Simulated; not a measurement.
# Mn3ZnN, CAM-B3LYP: a self-consistent calculation at fixed positions

Program: an electronic-structure code (development build), plane waves with its own PAW datasets. The cell matches entry 1009051 of the Crystallography Open Database, at 0.993 times its volume per atom.

## Input

Lengths are in Å, energies in eV and positions fractional. Keys for the starting density, mixing and convergence are left out.

```yaml
crystal:
  lattice:
    - [3.892472, 0.0, 0.0]
    - [0.0, 3.892472, 0.0]
    - [0.0, 0.0, 3.892472]
  atoms:
    - { symbol: Mn, position: [0.0, 0.5, 0.5], spin: 4.5 }
    - { symbol: Mn, position: [0.5, 0.0, 0.5], spin: 4.5 }
    - { symbol: Mn, position: [0.5, 0.5, 0.0], spin: 4.5 }
    - { symbol: Zn, position: [0.0, 0.0, 0.0] }
    - { symbol: "N", position: [0.5, 0.5, 0.5] }
kpoints:
  mp_grid: { grid: [5, 5, 5], shift: [0, 0, 0] }
magnetization:
  spin_polarized: true
scf:
  occupations: { method: fermi_dirac }
hamiltonian:
  pseudopotentials: { kind: paw }
  xc: cam_b3lyp
basis:
  ecutwfc: 420
```

## Result

- Free energy: -15430.5859 eV per cell, -3086.1172 eV per atom (its zero depends on the PAW datasets)
- Energy extrapolated to zero smearing: -15430.5810 eV per cell
- Valence electrons: 62
- k-points at the start of the run: 10
- Spin: collinear
- Total spin moment of the cell: about 10.6 μB

Electrons near each atom are the smooth valence density's integral over a sphere (radii in Å: Mn 1.40, Zn 1.40, N 1.02). The spheres may overlap, only waves up to 11 Å⁻¹ are summed, and the values aren't ionic charges. The spin moments are the program's own, from other spheres that don't overlap.

| Atom | Electrons | Spin moment, μB |
|---|---|---|
| Mn 1 | 14.89 | 3.24 |
| Mn 2 | 14.89 | 3.24 |
| Mn 3 | 14.89 | 3.24 |
| Zn 4 | 11.55 | -0.25 |
| N 5 | 5.30 | -0.05 |

Long-wave Fourier components of the smooth valence density, as its integral over the cell times exp(-iG·r), in electrons:

| h k l | d, Å | Re | Im |
|---|---|---|---|
| 0 0 1 | 3.893 | -6.22 | 0.00 |
| 0 1 0 | 3.893 | -6.22 | 0.00 |
| 1 0 0 | 3.893 | -6.22 | 0.00 |
| 0 1 1 | 2.752 | 1.39 | 0.00 |
| 0 1 -1 | 2.752 | 1.39 | 0.00 |
| 1 0 1 | 2.752 | 1.39 | 0.00 |
| 1 0 -1 | 2.752 | 1.39 | 0.00 |
| 1 1 0 | 2.752 | 1.39 | 0.00 |
| 1 -1 0 | 2.752 | 1.39 | 0.00 |
| 1 1 1 | 2.247 | 29.6 | 0.00 |
| 1 1 -1 | 2.247 | 29.6 | 0.00 |
| 1 -1 1 | 2.247 | 29.6 | 0.00 |
| 1 -1 -1 | 2.247 | 29.6 | 0.00 |
| 0 0 2 | 1.946 | 30.2 | 0.00 |

This state isn't known to be the ground state.
